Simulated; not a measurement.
# Li7Hg7, a composed functional: a self-consistent calculation at fixed positions

Program: an electronic-structure code (development build), plane waves with its own PAW datasets. The cell is a slab in vacuum. It was generated, and needn't be a real material.

## Input

Lengths are in Å, energies in eV and positions fractional. Keys for the starting density, mixing and convergence are left out.

```yaml
crystal:
  lattice:
    - [3.290444, 0.0, 0.0]
    - [0.125886, -3.33339, 0.0]
    - [0.0, 0.0, 39.01647784]
  atoms:
    - { symbol: Li, position: [0.500761, 0.497814, 0.21785667] }
    - { symbol: Li, position: [0.563986, 0.457268, 0.30595966] }
    - { symbol: Li, position: [0.523178, 0.50958, 0.39155673] }
    - { symbol: Li, position: [0.58789, 0.415904, 0.47958178] }
    - { symbol: Li, position: [0.598251, 0.425262, 0.56653458] }
    - { symbol: Li, position: [0.666976, 0.446614, 0.65857887] }
    - { symbol: Li, position: [0.664272, 0.405995, 0.7425804] }
    - { symbol: Hg, position: [0.020673, 0.930517, 0.26033147] }
    - { symbol: Hg, position: [0.054895, 0.958371, 0.34682437] }
    - { symbol: Hg, position: [0.042312, 0.952383, 0.43304235] }
    - { symbol: Hg, position: [0.089142, 0.92599, 0.52300551] }
    - { symbol: Hg, position: [0.133496, 0.884708, 0.60241484] }
    - { symbol: Hg, position: [0.131848, 0.877509, 0.69353761] }
    - { symbol: Hg, position: [0.119164, 0.860956, 0.78214333] }
kpoints:
  mp_grid: { grid: [6, 5, 1], shift: [0.5, 0.5, 0.0] }
magnetization:
  spin_polarized: false
scf:
  occupations: { method: fermi_dirac, width: 0.0674 }
  lower_state_search: "off"
hamiltonian:
  pseudopotentials: { kind: paw }
  xc: { exchange: pbe, correlation: lyp }
efield:
  axis: 3
  dipole_correction: true
basis:
  ecutwfc: 420
```

## Result

- Free energy: -98029.1342 eV per cell, -7002.0810 eV per atom (its zero depends on the PAW datasets)
- Energy extrapolated to zero smearing: -98029.1131 eV per cell
- Valence electrons: 161
- k-points at the start of the run: 15
- Spin: not polarised

Electrons near each atom are the smooth valence density's integral over a sphere (radii in Å: Li 1.40, Hg 1.40). The spheres may overlap, only waves up to 11 Å⁻¹ are summed, and the values aren't ionic charges.

| Atom | Electrons |
|---|---|
| Li 1 | 2.52 |
| Li 2 | 2.71 |
| Li 3 | 2.72 |
| Li 4 | 2.65 |
| Li 5 | 2.84 |
| Li 6 | 2.76 |
| Li 7 | 2.68 |
| Hg 8 | 18.60 |
| Hg 9 | 18.62 |
| Hg 10 | 18.61 |
| Hg 11 | 18.62 |
| Hg 12 | 18.62 |
| Hg 13 | 18.64 |
| Hg 14 | 18.55 |

Long-wave Fourier components of the smooth valence density, as its integral over the cell times exp(-iG·r), in electrons:

| h k l | d, Å | Re | Im |
|---|---|---|---|
| 0 0 1 | 39.017 | -79.7 | 7.37 |
| 0 0 2 | 19.508 | -25.6 | 5.37 |
| 0 0 3 | 13.005 | 13.7 | -2.89 |
| 0 0 4 | 9.754 | 20.6 | -12.4 |
| 0 0 5 | 7.803 | 3.79 | 2.35 |
| 0 0 6 | 6.503 | -15.6 | 6.20 |
| 0 0 7 | 5.574 | -4.34 | 12.1 |
| 0 0 8 | 4.877 | -1.95 | -6.36 |
| 0 0 9 | 4.335 | 15.4 | -23.7 |
| 0 0 10 | 3.902 | 3.54 | -2.38 |
| 0 0 11 | 3.547 | -17.5 | 68.4 |
| 0 1 0 | 3.333 | 66.5 | 44.2 |
| 0 1 1 | 3.321 | -49.2 | -19.8 |
| 0 1 -1 | 3.321 | -22.1 | -16.5 |

This state isn't known to be the ground state.
